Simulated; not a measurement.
# Ba2YCu4N8, PBE +U: a self-consistent calculation at fixed positions

Program: an electronic-structure code (development build), plane waves with its own PAW datasets. The cell is a known structure type with other elements put in, at an estimated volume. It was generated, and needn't be a real material.

## Input

Lengths are in Å, energies in eV and positions fractional. Keys for the starting density, mixing and convergence are left out.

```yaml
crystal:
  lattice:
    - [-3.831857, 0.0, 0.0]
    - [0.0, -3.865838, 0.0]
    - [0.0, 1.932919, 13.567412]
  atoms:
    - { symbol: Ba, position: [0.5, 0.6367, 0.2734] }
    - { symbol: Ba, position: [0.5, 0.3633, 0.7266] }
    - { symbol: "Y", position: [0.5, 0.5, 0.0] }
    - { symbol: Cu, position: [0.0, 0.2123, 0.4246] }
    - { symbol: Cu, position: [0.0, 0.7877, 0.5754] }
    - { symbol: Cu, position: [0.0, 0.0613, 0.1226] }
    - { symbol: Cu, position: [0.0, 0.9387, 0.8774] }
    - { symbol: "N", position: [0.0, 0.1447, 0.2894] }
    - { symbol: "N", position: [0.0, 0.8553, 0.7106] }
    - { symbol: "N", position: [0.5, 0.0526, 0.1052] }
    - { symbol: "N", position: [0.5, 0.9474, 0.8948] }
    - { symbol: "N", position: [0.0, 0.5537, 0.1074] }
    - { symbol: "N", position: [0.0, 0.4463, 0.8926] }
    - { symbol: "N", position: [0.0, 0.7194, 0.4388] }
    - { symbol: "N", position: [0.0, 0.2806, 0.5612] }
kpoints:
  mp_grid: { grid: [5, 5, 2], shift: [0.5, 0.5, 0.0] }
magnetization:
  spin_polarized: false
scf:
  occupations: { method: fermi_dirac }
  lower_state_search: "off"
hamiltonian:
  pseudopotentials: { kind: paw }
  xc: pbe
  hubbard:
    projectors: all-electron-ortho-atomic
    sites: [{ species: Cu, l: d, u_eff: 3.07 }]
basis:
  ecutwfc: 420
```

## Result

- Free energy: -45309.6116 eV per cell, -3020.6408 eV per atom (its zero depends on the PAW datasets)
- Energy extrapolated to zero smearing: -45309.3587 eV per cell
- Valence electrons: 147
- k-points at the start of the run: 18
- Spin: not polarised

Electrons near each atom are the smooth valence density's integral over a sphere (radii in Å: Ba 1.40, Y 1.40, Cu 1.40, N 1.02). The spheres may overlap, only waves up to 11 Å⁻¹ are summed, and the values aren't ionic charges.

| Atom | Electrons |
|---|---|
| Ba 1 | 7.42 |
| Ba 2 | 7.42 |
| Y 3 | 9.16 |
| Cu 4 | 19.57 |
| Cu 5 | 19.57 |
| Cu 6 | 19.36 |
| Cu 7 | 19.36 |
| N 8 | 4.67 |
| N 9 | 4.67 |
| N 10 | 4.72 |
| N 11 | 4.72 |
| N 12 | 4.72 |
| N 13 | 4.72 |
| N 14 | 4.71 |
| N 15 | 4.71 |

Eigenvalues of the Hubbard occupation matrices (for one spin):

- Cu 4 3d: 0.77 0.97 0.98 0.98 0.98
- Cu 5 3d: 0.77 0.97 0.98 0.98 0.98
- Cu 6 3d: 0.78 0.95 0.98 0.98 0.99
- Cu 7 3d: 0.78 0.95 0.98 0.98 0.99

Long-wave Fourier components of the smooth valence density, as its integral over the cell times exp(-iG·r), in electrons:

| h k l | d, Å | Re | Im |
|---|---|---|---|
| 0 0 1 | 13.567 | 5.24 | 0.00 |
| 0 0 2 | 6.784 | 18.8 | 0.00 |
| 0 0 3 | 4.522 | -19.5 | 0.00 |
| 1 0 0 | 3.832 | 62.5 | 0.00 |
| 0 1 0 | 3.827 | 26.9 | 0.00 |
| 0 1 -1 | 3.827 | 26.9 | 0.00 |
| 1 0 1 | 3.688 | -19.7 | 0.00 |
| 1 0 -1 | 3.688 | -19.7 | 0.00 |
| 0 1 1 | 3.555 | -9.05 | 0.00 |
| 0 1 -2 | 3.555 | -9.05 | 0.00 |
| 0 0 4 | 3.392 | -35.7 | 0.00 |
| 1 0 2 | 3.336 | 19.0 | 0.00 |
| 1 0 -2 | 3.336 | 19.0 | 0.00 |
| 0 1 2 | 3.149 | 7.78 | 0.00 |

This state isn't known to be the ground state.
